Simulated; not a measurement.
# Ce4Rh4Sb4, r2SCAN: a self-consistent calculation at fixed positions

Program: an electronic-structure code (development build), plane waves with its own PAW datasets. The cell is strained, with displaced atoms. It was generated, and needn't be a real material.

## Input

Lengths are in Å, energies in eV and positions fractional. Keys for the starting density, mixing and convergence are left out.

```yaml
crystal:
  lattice:
    - [7.469423, -0.036176, -0.01276]
    - [-0.022528, 4.670438, 0.0623]
    - [-0.01352, 0.106005, 8.010444]
  atoms:
    - { symbol: Ce, position: [0.019296, 0.215249, 0.716326] }
    - { symbol: Ce, position: [0.502504, 0.791649, 0.197291] }
    - { symbol: Ce, position: [0.504898, 0.228361, 0.799229] }
    - { symbol: Ce, position: [0.967536, 0.713265, 0.265399] }
    - { symbol: Rh, position: [0.280212, 0.306904, 0.450368] }
    - { symbol: Rh, position: [0.216442, 0.677784, 0.931618] }
    - { symbol: Rh, position: [0.792328, 0.249141, 0.086838] }
    - { symbol: Rh, position: [0.668777, 0.752325, 0.60222] }
    - { symbol: Sb, position: [0.151378, 0.224967, 0.066053] }
    - { symbol: Sb, position: [0.318371, 0.688108, 0.613076] }
    - { symbol: Sb, position: [0.682115, 0.277359, 0.392083] }
    - { symbol: Sb, position: [0.794359, 0.73305, 0.923711] }
kpoints:
  mp_grid: { grid: [3, 4, 3], shift: [0.5, 0.0, 0.5] }
magnetization:
  spin_polarized: false
scf:
  occupations: { method: fermi_dirac }
  lower_state_search: standard
hamiltonian:
  pseudopotentials: { kind: paw }
  xc: r2scan
basis:
  ecutwfc: 500
```

## Result

- Free energy: -78025.7070 eV per cell, -6502.1422 eV per atom (its zero depends on the PAW datasets)
- Energy extrapolated to zero smearing: -78025.4041 eV per cell
- Valence electrons: 176
- k-points at the start of the run: 19
- Spin: not polarised

Electrons near each atom are the smooth valence density's integral over a sphere (radii in Å: Ce 1.40, Rh 1.40, Sb 1.40). The spheres may overlap, only waves up to 11 Å⁻¹ are summed, and the values aren't ionic charges.

| Atom | Electrons |
|---|---|
| Ce 1 | 9.31 |
| Ce 2 | 9.31 |
| Ce 3 | 9.34 |
| Ce 4 | 9.35 |
| Rh 5 | 16.43 |
| Rh 6 | 16.45 |
| Rh 7 | 16.50 |
| Rh 8 | 16.26 |
| Sb 9 | 13.45 |
| Sb 10 | 13.57 |
| Sb 11 | 13.30 |
| Sb 12 | 13.37 |

Long-wave Fourier components of the smooth valence density, as its integral over the cell times exp(-iG·r), in electrons:

| h k l | d, Å | Re | Im |
|---|---|---|---|
| 0 0 1 | 8.008 | 7.15 | 4.06 |
| 1 0 0 | 7.469 | -3.18 | 1.38 |
| 1 0 -1 | 5.471 | 15.3 | 9.65 |
| 1 0 1 | 5.453 | 32.9 | -2.01 |
| 0 1 0 | 4.669 | -13.8 | -1.39 |
| 0 1 1 | 4.081 | -15.6 | 0.66 |
| 0 0 2 | 4.004 | 22.9 | -7.61 |
| 0 1 -1 | 3.988 | 25.5 | 3.54 |
| 1 -1 0 | 3.976 | 1.70 | 17.5 |
| 1 1 0 | 3.942 | -1.55 | 1.47 |
| 2 0 0 | 3.735 | -42.4 | -8.88 |
| 1 -1 -1 | 3.596 | -5.76 | -10.2 |
| 1 1 1 | 3.566 | 5.07 | -5.90 |
| 1 0 -2 | 3.534 | -1.86 | -9.66 |

This state isn't known to be the ground state.
